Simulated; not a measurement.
# Ba2YCu3O7, PBE +U: a self-consistent calculation at fixed positions

Program: an electronic-structure code (development build), plane waves with its own PAW datasets. The cell matches entry 1001456 of the Crystallography Open Database, at 0.982 times its volume per atom.

## Input

Lengths are in Å, energies in eV and positions fractional. Keys for the starting density, mixing and convergence are left out.

```yaml
crystal:
  lattice:
    - [3.79355942, 0.0, 0.0]
    - [0.0, 3.85916442, 0.0]
    - [0.0, 0.0, 11.58484897]
  atoms:
    - { symbol: Ba, position: [0.5, 0.5, 0.1841] }
    - { symbol: Ba, position: [0.5, 0.5, 0.8159] }
    - { symbol: "Y", position: [0.5, 0.5, 0.5] }
    - { symbol: Cu, position: [0.0, 0.0, 0.0], spin: 1.0 }
    - { symbol: Cu, position: [0.0, 0.0, 0.3547], spin: -1.0 }
    - { symbol: Cu, position: [0.0, 0.0, 0.6453], spin: 1.0 }
    - { symbol: O, position: [0.0, 0.0, 0.1587] }
    - { symbol: O, position: [0.0, 0.0, 0.8413] }
    - { symbol: O, position: [0.5, 0.0, 0.3768] }
    - { symbol: O, position: [0.5, 0.0, 0.6232] }
    - { symbol: O, position: [0.0, 0.5, 0.3776] }
    - { symbol: O, position: [0.0, 0.5, 0.6224] }
    - { symbol: O, position: [0.0, 0.5, 0.0] }
kpoints:
  mp_grid: { grid: [5, 5, 2], shift: [0.5, 0.5, 0.0] }
magnetization:
  spin_polarized: true
scf:
  occupations: { method: methfessel_paxton, width: 0.0464 }
hamiltonian:
  pseudopotentials: { kind: paw }
  xc: pbe
  hubbard:
    projectors: all-electron-ortho-atomic
    sites:
      - { species: Cu, l: d, u_eff: 1.02 }
      - { species: O, l: p, u_eff: 5.22 }
basis:
  ecutwfc: 420
```

## Result

- Free energy: -39588.5377 eV per cell, -3045.2721 eV per atom (its zero depends on the PAW datasets)
- Energy extrapolated to zero smearing: -39588.5379 eV per cell
- Valence electrons: 130
- k-points at the start of the run: 18
- Spin: collinear
- Total spin moment of the cell: about 0.4 μB

Electrons near each atom are the smooth valence density's integral over a sphere (radii in Å: Ba 1.40, Y 1.40, Cu 1.40, O 0.95). The spheres may overlap, only waves up to 11 Å⁻¹ are summed, and the values aren't ionic charges. The spin moments are the program's own, from other spheres that don't overlap.

| Atom | Electrons | Spin moment, μB |
|---|---|---|
| Ba 1 | 7.38 | 0.00 |
| Ba 2 | 7.38 | 0.00 |
| Y 3 | 8.90 | 0.00 |
| Cu 4 | 19.44 | 0.20 |
| Cu 5 | 19.21 | -0.27 |
| Cu 6 | 19.20 | 0.31 |
| O 7 | 5.72 | 0.02 |
| O 8 | 5.72 | 0.04 |
| O 9 | 5.77 | -0.05 |
| O 10 | 5.77 | 0.06 |
| O 11 | 5.77 | -0.05 |
| O 12 | 5.77 | 0.06 |
| O 13 | 5.67 | 0.04 |

Long-wave Fourier components of the smooth valence density, as its integral over the cell times exp(-iG·r), in electrons:

| h k l | d, Å | Re | Im |
|---|---|---|---|
| 0 0 1 | 11.585 | -11.6 | 0.00 |
| 0 0 2 | 5.792 | 8.90 | 0.01 |
| 0 0 3 | 3.862 | 37.4 | -0.01 |
| 0 1 0 | 3.859 | 35.8 | 0.00 |
| 1 0 0 | 3.794 | 46.3 | 0.00 |
| 0 1 1 | 3.661 | -0.46 | 0.00 |
| 0 1 -1 | 3.661 | -0.46 | 0.00 |
| 1 0 1 | 3.605 | 9.68 | 0.00 |
| 1 0 -1 | 3.605 | 9.68 | 0.00 |
| 0 1 2 | 3.212 | -1.87 | 0.00 |
| 0 1 -2 | 3.212 | -1.87 | 0.00 |
| 1 0 2 | 3.174 | 7.81 | 0.01 |
| 1 0 -2 | 3.174 | 7.81 | -0.01 |
| 0 0 4 | 2.896 | -25.5 | -0.01 |

This state isn't known to be the ground state.
